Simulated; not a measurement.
# Sb4Rb4Mn4, a composed functional: a self-consistent calculation at fixed positions

Program: an electronic-structure code (development build), plane waves with its own PAW datasets. The cell is strained, with displaced atoms. It was generated, and needn't be a real material.

## Input

Lengths are in Å, energies in eV and positions fractional. Keys for the starting density, mixing and convergence are left out.

```yaml
crystal:
  lattice:
    - [9.768159, 0.030486, -0.089825]
    - [0.015243, 4.827825, 0.004592]
    - [-0.080322, 0.008212, 8.794327]
  atoms:
    - { symbol: Sb, position: [0.02058, 0.533186, 0.19101] }
    - { symbol: Sb, position: [0.485623, 0.439949, 0.195193] }
    - { symbol: Sb, position: [0.256199, 0.989675, 0.834265] }
    - { symbol: Sb, position: [0.769967, 1.0e-06, 0.803838] }
    - { symbol: Rb, position: [0.966629, 0.523318, 0.618735] }
    - { symbol: Rb, position: [0.48066, 0.472534, 0.651955] }
    - { symbol: Rb, position: [0.248182, 0.917627, 0.397249] }
    - { symbol: Rb, position: [0.734029, 0.010402, 0.358995] }
    - { symbol: Mn, position: [0.996539, 0.971948, 0.0126] }
    - { symbol: Mn, position: [0.465595, 0.9836, 0.979968] }
    - { symbol: Mn, position: [0.226433, 0.520043, 0.010791] }
    - { symbol: Mn, position: [0.775182, 0.532283, 0.968503] }
kpoints:
  mp_grid: { grid: [2, 4, 2], shift: [0.0, 0.0, 0.0] }
magnetization:
  spin_polarized: false
scf:
  occupations: { method: fermi_dirac }
  lower_state_search: "off"
hamiltonian:
  pseudopotentials: { kind: paw }
  xc: { exchange: { pbe: 0.84, slater: 0.16 }, correlation: lda }
basis:
  ecutwfc: 420
```

## Result

- Free energy: -54829.4402 eV per cell, -4569.1200 eV per atom (its zero depends on the PAW datasets)
- Energy extrapolated to zero smearing: -54828.9964 eV per cell
- Valence electrons: 156
- k-points at the start of the run: 12
- Spin: not polarised

Electrons near each atom are the smooth valence density's integral over a sphere (radii in Å: Sb 1.40, Rb 1.40, Mn 1.40). The spheres may overlap, only waves up to 11 Å⁻¹ are summed, and the values aren't ionic charges.

| Atom | Electrons |
|---|---|
| Sb 1 | 13.19 |
| Sb 2 | 13.05 |
| Sb 3 | 13.25 |
| Sb 4 | 13.14 |
| Rb 5 | 7.48 |
| Rb 6 | 7.47 |
| Rb 7 | 7.47 |
| Rb 8 | 7.46 |
| Mn 9 | 14.05 |
| Mn 10 | 14.13 |
| Mn 11 | 14.11 |
| Mn 12 | 13.98 |

Long-wave Fourier components of the smooth valence density, as the integral over the cell of the density times exp(-iG·r), in electrons:

| h k l | d, Å | Re | Im |
|---|---|---|---|
| 1 0 0 | 9.767 | 5.05 | -5.34 |
| 0 0 1 | 8.793 | 56.6 | 2.49 |
| 1 0 -1 | 6.595 | 10.5 | -3.90 |
| 1 0 1 | 6.476 | -1.55 | -7.31 |
| 2 0 0 | 4.883 | -0.76 | 12.0 |
| 0 1 0 | 4.828 | 0.50 | 9.23 |
| 0 0 2 | 4.397 | 14.6 | 6.43 |
| 1 1 0 | 4.339 | -0.61 | 10.4 |
| 1 -1 0 | 4.317 | -6.56 | -9.65 |
| 2 0 -1 | 4.303 | 9.20 | 31.0 |
| 2 0 1 | 4.236 | -9.93 | -20.5 |
| 0 1 1 | 4.235 | 0.89 | 28.7 |
| 0 1 -1 | 4.228 | 2.99 | -18.4 |
| 1 0 -2 | 4.037 | 9.87 | -1.77 |

This state isn't known to be the ground state. Spin polarisation was switched off, and a magnetic state may lie much lower.
